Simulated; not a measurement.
# Ge2ThRu2, r2SCAN: a self-consistent calculation at fixed positions

Program: an electronic-structure code (development build), plane waves with its own PAW datasets. The cell is a known structure type with other elements put in, then strained and with its atoms displaced. It was generated, and needn't be a real material.

## Input

Lengths are in Å, energies in eV and positions fractional. Keys for the starting density, mixing and convergence are left out.

```yaml
crystal:
  lattice:
    - [-0.005727, 4.302781, 0.011838]
    - [4.281208, -0.005727, 0.020476]
    - [2.113852, 2.134716, -5.001502]
  atoms:
    - { symbol: Ge, position: [0.349193, 0.379321, 0.261684] }
    - { symbol: Ge, position: [0.641796, 0.627122, 0.735558] }
    - { symbol: Th, position: [0.996332, 0.005001, 0.000832] }
    - { symbol: Ru, position: [0.765967, 0.261216, 0.48445] }
    - { symbol: Ru, position: [0.254801, 0.770447, 0.497435] }
kpoints:
  mp_grid: { grid: [5, 5, 4], shift: [0.0, 0.0, 0.5] }
magnetization:
  spin_polarized: false
scf:
  occupations: { method: gaussian, width: 0.0344 }
  lower_state_search: "off"
hamiltonian:
  pseudopotentials: { kind: paw }
  xc: r2scan
basis:
  ecutwfc: 500
```

## Result

- Free energy: -33635.3395 eV per cell, -6727.0679 eV per atom (its zero depends on the PAW datasets)
- Energy extrapolated to zero smearing: -33635.3387 eV per cell
- Valence electrons: 72
- k-points at the start of the run: 50
- Spin: not polarised

Electrons near each atom are the smooth valence density's integral over a sphere (radii in Å: Ge 1.40, Th 1.40, Ru 1.40). The spheres may overlap, only waves up to 11 Å⁻¹ are summed, and the values aren't ionic charges.

| Atom | Electrons |
|---|---|
| Ge 1 | 13.55 |
| Ge 2 | 13.44 |
| Th 3 | 8.43 |
| Ru 4 | 15.40 |
| Ru 5 | 15.38 |

Long-wave Fourier components of the smooth valence density, as the integral over the cell of the density times exp(-iG·r), in electrons:

| h k l | d, Å | Re | Im |
|---|---|---|---|
| 0 0 1 | 5.017 | -20.8 | -1.58 |
| 1 0 0 | 3.962 | -6.63 | -0.29 |
| 0 1 0 | 3.951 | -9.15 | 0.07 |
| 1 0 1 | 3.947 | -10.4 | -0.50 |
| 0 1 1 | 3.924 | -9.96 | 0.02 |
| 1 -1 0 | 3.039 | 3.52 | 0.48 |
| 1 1 1 | 3.031 | 3.79 | 2.41 |
| 0 1 -1 | 2.648 | 16.6 | -0.50 |
| 1 0 -1 | 2.648 | 16.6 | 0.54 |
| 1 0 2 | 2.634 | 15.0 | 0.59 |
| 0 1 2 | 2.624 | 19.2 | -0.14 |
| 1 1 0 | 2.607 | 17.0 | -2.81 |
| 1 -1 1 | 2.603 | 20.3 | 1.71 |
| 1 -1 -1 | 2.596 | 15.3 | -0.38 |

This state isn't known to be the ground state.
